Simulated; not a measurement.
# Zr7, PBE: a self-consistent calculation at fixed positions

Program: an electronic-structure code (development build), plane waves with its own PAW datasets. The cell is a slab in vacuum. It was generated, and needn't be a real material.

## Input

Lengths are in Å, energies in eV and positions fractional. Keys for the starting density, mixing and convergence are left out.

```yaml
crystal:
  lattice:
    - [3.192525, 0.0, 0.0]
    - [1.53328, -2.833129, 0.0]
    - [0.0, 0.0, 26.307116]
  atoms:
    - { symbol: Zr, position: [0.134441, 0.205534, 0.052018] }
    - { symbol: Zr, position: [0.482038, 0.591011, 0.145932] }
    - { symbol: Zr, position: [0.778187, 0.991443, 0.245168] }
    - { symbol: Zr, position: [0.099461, 0.285641, 0.346195] }
    - { symbol: Zr, position: [0.475999, 0.592245, 0.457779] }
    - { symbol: Zr, position: [0.749183, 0.046652, 0.561986] }
    - { symbol: Zr, position: [0.074293, 0.395539, 0.658704] }
kpoints:
  mp_grid: { grid: [6, 6, 1], shift: [0.5, 0.5, 0.0] }
magnetization:
  spin_polarized: false
scf:
  occupations: { method: methfessel_paxton, width: 0.2468 }
  lower_state_search: "off"
hamiltonian:
  pseudopotentials: { kind: paw }
  xc: pbe
basis:
  ecutwfc: 420
```

## Result

- Free energy: -29284.6242 eV per cell, -4183.5177 eV per atom (its zero depends on the PAW datasets)
- Energy extrapolated to zero smearing: -29284.6265 eV per cell
- Valence electrons: 84
- k-points at the start of the run: 18
- Spin: not polarised

Electrons near each atom are the smooth valence density's integral over a sphere (radii in Å: Zr 1.40). The spheres may overlap, only waves up to 11 Å⁻¹ are summed, and the values aren't ionic charges.

| Atom | Electrons |
|---|---|
| Zr 1 | 10.01 |
| Zr 2 | 10.08 |
| Zr 3 | 10.03 |
| Zr 4 | 9.96 |
| Zr 5 | 9.95 |
| Zr 6 | 10.01 |
| Zr 7 | 9.99 |

Long-wave Fourier components of the smooth valence density, as its integral over the cell times exp(-iG·r), in electrons:

| h k l | d, Å | Re | Im |
|---|---|---|---|
| 0 0 1 | 26.307 | -16.8 | -23.5 |
| 0 0 2 | 13.154 | 3.95 | -20.8 |
| 0 0 3 | 8.769 | 4.38 | -1.05 |
| 0 0 4 | 6.577 | -5.40 | -3.94 |
| 0 0 5 | 5.261 | -2.82 | -9.29 |
| 0 0 6 | 4.385 | 3.76 | -2.23 |
| 0 0 7 | 3.758 | -2.73 | -2.15 |
| 0 0 8 | 3.288 | -6.00 | -2.00 |
| 0 0 9 | 2.923 | 12.5 | -18.9 |
| 0 1 0 | 2.833 | -2.49 | -9.20 |
| 0 1 1 | 2.817 | 2.08 | -1.41 |
| 0 1 -1 | 2.817 | 0.64 | 1.98 |
| 1 0 0 | 2.808 | 2.96 | -0.29 |
| 1 0 1 | 2.792 | 0.84 | -1.16 |

This state isn't known to be the ground state.
